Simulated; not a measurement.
# IAs3O6K, BLYP: a self-consistent calculation at fixed positions

Program: an electronic-structure code (development build), plane waves with its own PAW datasets. The cell is a crystal's, with a point defect. It was generated, and needn't be a real material.

## Input

Lengths are in Å, energies in eV and positions fractional. Keys for the starting density, mixing and convergence are left out.

```yaml
crystal:
  lattice:
    - [2.53406, 4.390661, -0.002163]
    - [-2.667558, 4.467736, 0.062864]
    - [-0.112902, 0.060847, 8.933544]
  atoms:
    - { symbol: I, position: [0.019733, 0.00695, 0.014408] }
    - { symbol: As, position: [0.349306, 0.309767, 0.225629] }
    - { symbol: As, position: [0.656606, 0.667754, 0.202561] }
    - { symbol: As, position: [0.640791, 0.7003, 0.796511] }
    - { symbol: O, position: [0.452802, 0.540377, 0.319938] }
    - { symbol: O, position: [0.482987, 0.013184, 0.320214] }
    - { symbol: O, position: [0.021969, 0.438329, 0.331301] }
    - { symbol: O, position: [0.960948, 0.530443, 0.667561] }
    - { symbol: O, position: [0.47677, 0.014483, 0.664154] }
    - { symbol: O, position: [0.520882, 0.511424, 0.682049] }
    - { symbol: K, position: [0.00595, 0.012559, 0.498877] }
kpoints:
  mp_grid: { grid: [4, 4, 2], shift: [0.0, 0.0, 0.0] }
magnetization:
  spin_polarized: false
scf:
  occupations: { method: fermi_dirac, width: 0.1083 }
  lower_state_search: "off"
hamiltonian:
  pseudopotentials: { kind: paw }
  xc: blyp
basis:
  ecutwfc: 420
```

## Result

- Free energy: -27082.5826 eV per cell, -2462.0530 eV per atom (its zero depends on the PAW datasets)
- Energy extrapolated to zero smearing: -27082.4305 eV per cell
- Valence electrons: 107
- k-points at the start of the run: 20
- Spin: not polarised

Electrons near each atom are the smooth valence density's integral over a sphere (radii in Å: I 1.40, As 1.40, O 0.95, K 1.40). The spheres may overlap, only waves up to 11 Å⁻¹ are summed, and the values aren't ionic charges.

| Atom | Electrons |
|---|---|
| I 1 | 15.06 |
| As 2 | 16.25 |
| As 3 | 14.50 |
| As 4 | 15.07 |
| O 5 | 5.82 |
| O 6 | 5.96 |
| O 7 | 5.75 |
| O 8 | 5.41 |
| O 9 | 5.45 |
| O 10 | 5.51 |
| K 11 | 7.82 |

Long-wave Fourier components of the smooth valence density, as its integral over the cell times exp(-iG·r), in electrons:

| h k l | d, Å | Re | Im |
|---|---|---|---|
| 0 0 1 | 8.931 | 1.70 | -15.5 |
| 0 1 0 | 4.542 | -4.24 | 9.37 |
| 0 0 2 | 4.465 | -29.7 | -6.61 |
| 1 1 0 | 4.427 | -9.43 | -16.4 |
| 1 0 0 | 4.426 | -12.0 | 5.93 |
| 0 1 1 | 4.096 | -6.28 | 9.15 |
| 0 1 -1 | 4.003 | 20.1 | 0.15 |
| 1 0 -1 | 3.989 | 17.2 | -1.08 |
| 1 1 1 | 3.988 | 16.3 | -0.33 |
| 1 1 -1 | 3.946 | -2.04 | -8.37 |
| 1 0 1 | 3.943 | -7.27 | 7.81 |
| 0 1 2 | 3.231 | 29.7 | -7.06 |
| 1 0 -2 | 3.167 | 37.1 | -6.44 |
| 1 1 2 | 3.165 | 34.8 | 5.57 |

This state isn't known to be the ground state.
